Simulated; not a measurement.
# Ir3P, a composed functional: a self-consistent calculation at fixed positions

Program: an electronic-structure code (development build), plane waves with its own PAW datasets. The cell is a known structure type with other elements put in, at an estimated volume. It was generated, and needn't be a real material.

## Input

Lengths are in Å, energies in eV and positions fractional. Keys for the starting density, mixing and convergence are left out.

```yaml
crystal:
  lattice:
    - [3.85283279, 0.0, 0.0]
    - [0.0, 3.85283279, 0.0]
    - [0.0, 0.0, 3.85283279]
  atoms:
    - { symbol: Ir, position: [0.0, 0.5, 0.5] }
    - { symbol: Ir, position: [0.5, 0.0, 0.5] }
    - { symbol: Ir, position: [0.5, 0.5, 0.0] }
    - { symbol: P, position: [0.0, 0.0, 0.0] }
kpoints:
  mp_grid: { grid: [5, 5, 5], shift: [0.0, 0.0, 0.0] }
magnetization:
  spin_polarized: false
scf:
  occupations: { method: fermi_dirac, width: 0.0546 }
  lower_state_search: "off"
hamiltonian:
  pseudopotentials: { kind: paw }
  xc: { exchange: slater, correlation: lyp }
basis:
  ecutwfc: 420
```

## Result

- Free energy: -35389.8311 eV per cell, -8847.4578 eV per atom (its zero depends on the PAW datasets)
- Energy extrapolated to zero smearing: -35389.8230 eV per cell
- Valence electrons: 56
- k-points at the start of the run: 10
- Spin: not polarised

Electrons near each atom are the smooth valence density's integral over a sphere (radii in Å: Ir 1.40, P 1.39). The spheres may overlap, only waves up to 11 Å⁻¹ are summed, and the values aren't ionic charges.

| Atom | Electrons |
|---|---|
| Ir 1 | 16.13 |
| Ir 2 | 16.13 |
| Ir 3 | 16.13 |
| P 4 | 4.60 |

Long-wave Fourier components of the smooth valence density, as its integral over the cell times exp(-iG·r), in electrons:

| h k l | d, Å | Re | Im |
|---|---|---|---|
| 0 0 1 | 3.853 | -9.54 | 0.00 |
| 0 1 0 | 3.853 | -9.54 | 0.00 |
| 1 0 0 | 3.853 | -9.54 | 0.00 |
| 0 1 1 | 2.724 | -7.65 | 0.00 |
| 0 1 -1 | 2.724 | -7.65 | 0.00 |
| 1 0 1 | 2.724 | -7.65 | 0.00 |
| 1 0 -1 | 2.724 | -7.65 | 0.00 |
| 1 1 0 | 2.724 | -7.65 | 0.00 |
| 1 -1 0 | 2.724 | -7.65 | 0.00 |
| 1 1 1 | 2.224 | 20.9 | 0.00 |
| 1 1 -1 | 2.224 | 20.9 | 0.00 |
| 1 -1 1 | 2.224 | 20.9 | 0.00 |
| 1 -1 -1 | 2.224 | 20.9 | 0.00 |
| 0 0 2 | 1.926 | 16.0 | 0.00 |

This state isn't known to be the ground state.
